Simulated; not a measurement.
# O6Fe2B2, a composed functional: a self-consistent calculation at fixed positions

Program: an electronic-structure code (development build), plane waves with its own PAW datasets. The cell is a known structure type with other elements put in, at an estimated volume. It was generated, and needn't be a real material.

## Input

Lengths are in Å, energies in eV and positions fractional. Keys for the starting density, mixing and convergence are left out.

```yaml
crystal:
  lattice:
    - [2.25772646, 3.91049589, 0.0]
    - [-2.25772646, 3.91049589, 0.0]
    - [0.0, -2.60699462, 4.81584806]
  atoms:
    - { symbol: O, position: [0.95163, 0.25, 0.75] }
    - { symbol: O, position: [0.54837, 0.95163, 0.75] }
    - { symbol: O, position: [0.25, 0.54837, 0.75] }
    - { symbol: O, position: [0.04837, 0.75, 0.25] }
    - { symbol: O, position: [0.45163, 0.04837, 0.25] }
    - { symbol: O, position: [0.75, 0.45163, 0.25] }
    - { symbol: Fe, position: [0.0, 0.0, 0.0] }
    - { symbol: Fe, position: [0.5, 0.5, 0.5] }
    - { symbol: B, position: [0.25, 0.25, 0.75] }
    - { symbol: B, position: [0.75, 0.75, 0.25] }
kpoints:
  mp_grid: { grid: [5, 5, 4], shift: [0.0, 0.0, 0.5] }
magnetization:
  spin_polarized: false
scf:
  occupations: { method: methfessel_paxton, width: 0.0223 }
  lower_state_search: "off"
hamiltonian:
  pseudopotentials: { kind: paw }
  xc: { exchange: { b88: 0.62, rpbe: 0.38 }, correlation: lda }
basis:
  ecutwfc: 420
```

## Result

- Free energy: -12812.7176 eV per cell, -1281.2718 eV per atom (its zero depends on the PAW datasets)
- Energy extrapolated to zero smearing: -12812.7176 eV per cell
- Valence electrons: 74
- k-points at the start of the run: 30
- Spin: not polarised

Electrons near each atom are the smooth valence density's integral over a sphere (radii in Å: O 0.95, Fe 1.40, B 1.15). The spheres may overlap, only waves up to 11 Å⁻¹ are summed, and the values aren't ionic charges.

| Atom | Electrons |
|---|---|
| O 1 | 5.93 |
| O 2 | 5.93 |
| O 3 | 5.93 |
| O 4 | 5.93 |
| O 5 | 5.93 |
| O 6 | 5.93 |
| Fe 7 | 16.14 |
| Fe 8 | 16.14 |
| B 9 | 5.70 |
| B 10 | 5.70 |

Long-wave Fourier components of the smooth valence density, as its integral over the cell times exp(-iG·r), in electrons:

| h k l | d, Å | Re | Im |
|---|---|---|---|
| 0 1 -1 | 3.439 | 17.5 | 0.00 |
| 1 0 -1 | 3.439 | 17.5 | 0.00 |
| 1 1 0 | 3.439 | 17.5 | 0.00 |
| 1 1 -2 | 2.653 | 26.3 | 0.00 |
| 0 1 1 | 2.653 | 26.3 | 0.00 |
| 1 0 1 | 2.653 | 26.3 | 0.00 |
| 0 0 2 | 2.408 | -4.78 | 0.00 |
| 1 2 -1 | 2.258 | 9.92 | 0.00 |
| 1 -1 0 | 2.258 | 9.92 | 0.00 |
| 2 1 -1 | 2.258 | 9.92 | 0.00 |
| 1 2 0 | 2.044 | -15.7 | 0.00 |
| 1 2 -2 | 2.044 | 15.7 | 0.00 |
| 1 -1 1 | 2.044 | -15.7 | 0.00 |
| 1 -1 -1 | 2.044 | 15.7 | 0.00 |

This state isn't known to be the ground state.
